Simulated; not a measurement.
# NMn, PBE0: a self-consistent calculation at fixed positions

Program: an electronic-structure code (development build), plane waves with its own PAW datasets. The cell is a known structure type with other elements put in, at an estimated volume. It was generated, and needn't be a real material.

## Input

Lengths are in Å, energies in eV and positions fractional. Keys for the starting density, mixing and convergence are left out.

```yaml
crystal:
  lattice:
    - [0.0, 1.935895, 1.935895]
    - [1.935895, 0.0, 1.935895]
    - [1.935895, 1.935895, 0.0]
  atoms:
    - { symbol: "N", position: [0.5, 0.5, 0.5], spin: 0.0 }
    - { symbol: Mn, position: [0.0, 0.0, 0.0], spin: 4.5 }
kpoints:
  mp_grid: { grid: [5, 5, 5], shift: [0, 0, 0] }
magnetization:
  spin_polarized: true
scf:
  occupations: { method: cold, width: 0.0163 }
hamiltonian:
  pseudopotentials: { kind: paw }
  xc: pbe0
basis:
  ecutwfc: 420
```

## Result

The hybrid ran on the mesh above. Its free energy and density were then corrected to a 8×8×8 mesh, by adding the change that a PBE run showed between the two meshes.

- Free energy: -4281.5686 eV per cell, -2140.7843 eV per atom (its zero depends on the PAW datasets)
- Valence electrons: 20
- k-points at the start of the run: 10
- Spin: collinear
- Total spin moment of the cell: about 2.3 μB

Electrons near each atom are the smooth valence density's integral over a sphere (radii in Å: N 1.02, Mn 1.40). The spheres may overlap, only waves up to 11 Å⁻¹ are summed, and the values aren't ionic charges. The spin moments are the program's own, from other spheres that don't overlap.

| Atom | Electrons | Spin moment, μB |
|---|---|---|
| N 1 | 5.34 | 0.06 |
| Mn 2 | 16.29 | 1.99 |

Long-wave Fourier components of the smooth valence density, as its integral over the cell times exp(-iG·r), in electrons:

| h k l | d, Å | Re | Im |
|---|---|---|---|
| 0 1 0 | 2.235 | 5.81 | 0.00 |
| 1 0 0 | 2.235 | 5.81 | 0.00 |
| 1 1 1 | 2.235 | 5.81 | 0.00 |
| 0 0 1 | 2.235 | 5.81 | 0.00 |
| 0 1 1 | 1.936 | 9.20 | 0.00 |
| 1 0 1 | 1.936 | 9.20 | 0.00 |
| 1 1 0 | 1.936 | 9.20 | 0.00 |
| 0 1 -1 | 1.369 | 5.21 | 0.00 |
| 1 0 -1 | 1.369 | 5.21 | 0.00 |
| 1 1 2 | 1.369 | 5.21 | 0.00 |
| 1 2 1 | 1.369 | 5.21 | 0.00 |
| 1 -1 0 | 1.369 | 5.21 | 0.00 |
| 2 1 1 | 1.369 | 5.21 | 0.00 |
| 0 1 2 | 1.167 | 2.77 | 0.00 |

This state isn't known to be the ground state.
